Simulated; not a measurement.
# GeLiAl, r2SCAN: a self-consistent calculation at fixed positions

Program: an electronic-structure code (development build), plane waves with its own PAW datasets. The cell is a known structure type with other elements put in, at an estimated volume, with no exact symmetry. It was generated, and needn't be a real material.

## Input

Lengths are in Å, energies in eV and positions fractional. Keys for the starting density, mixing and convergence are left out.

```yaml
crystal:
  lattice:
    - [-0.04554111, 3.01273204, 3.00468814]
    - [3.07131057, -0.07389739, 3.03304442]
    - [3.0225962, 2.99237394, -0.02518301]
  atoms:
    - { symbol: Ge, position: [0.516548, 0.515457, 0.510214] }
    - { symbol: Li, position: [0.858187, 0.745309, 0.693682] }
    - { symbol: Al, position: [0.289103, 0.151587, 0.269005] }
kpoints:
  mp_grid: { grid: [5, 5, 5], shift: [0.0, 0.0, 0.0] }
magnetization:
  spin_polarized: false
scf:
  occupations: { method: fermi_dirac }
  lower_state_search: "off"
hamiltonian:
  pseudopotentials: { kind: paw }
  xc: r2scan
basis:
  ecutwfc: 500
```

## Result

- Free energy: -5048.5953 eV per cell, -1682.8651 eV per atom (its zero depends on the PAW datasets)
- Energy extrapolated to zero smearing: -5048.5865 eV per cell
- Valence electrons: 20
- k-points at the start of the run: 63
- Spin: not polarised

Electrons near each atom are the smooth valence density's integral over a sphere (radii in Å: Ge 1.40, Li 1.40, Al 1.40). The spheres may overlap, only waves up to 11 Å⁻¹ are summed, and the values aren't ionic charges.

| Atom | Electrons |
|---|---|
| Ge 1 | 13.19 |
| Li 2 | 2.88 |
| Al 3 | 2.01 |

Long-wave Fourier components of the smooth valence density, as the integral over the cell of the density times exp(-iG·r), in electrons:

| h k l | d, Å | Re | Im |
|---|---|---|---|
| 0 1 0 | 3.576 | -10.3 | 2.38 |
| 1 0 0 | 3.531 | -9.50 | 1.82 |
| 0 0 1 | 3.501 | -11.4 | 1.76 |
| 1 1 1 | 3.462 | -10.9 | 1.61 |
| 0 1 1 | 3.069 | 7.57 | -2.56 |
| 1 0 1 | 3.038 | 7.47 | -0.86 |
| 1 1 0 | 3.031 | 7.71 | -1.00 |
| 1 -1 0 | 2.193 | 8.83 | -0.98 |
| 0 1 -1 | 2.165 | 9.02 | -0.83 |
| 1 2 1 | 2.157 | 8.57 | -3.18 |
| 1 0 -1 | 2.156 | 8.39 | -1.61 |
| 2 1 1 | 2.127 | 7.88 | -3.98 |
| 1 1 2 | 2.126 | 8.73 | -2.37 |
| 0 2 1 | 1.866 | -5.84 | 0.37 |

This state isn't known to be the ground state.
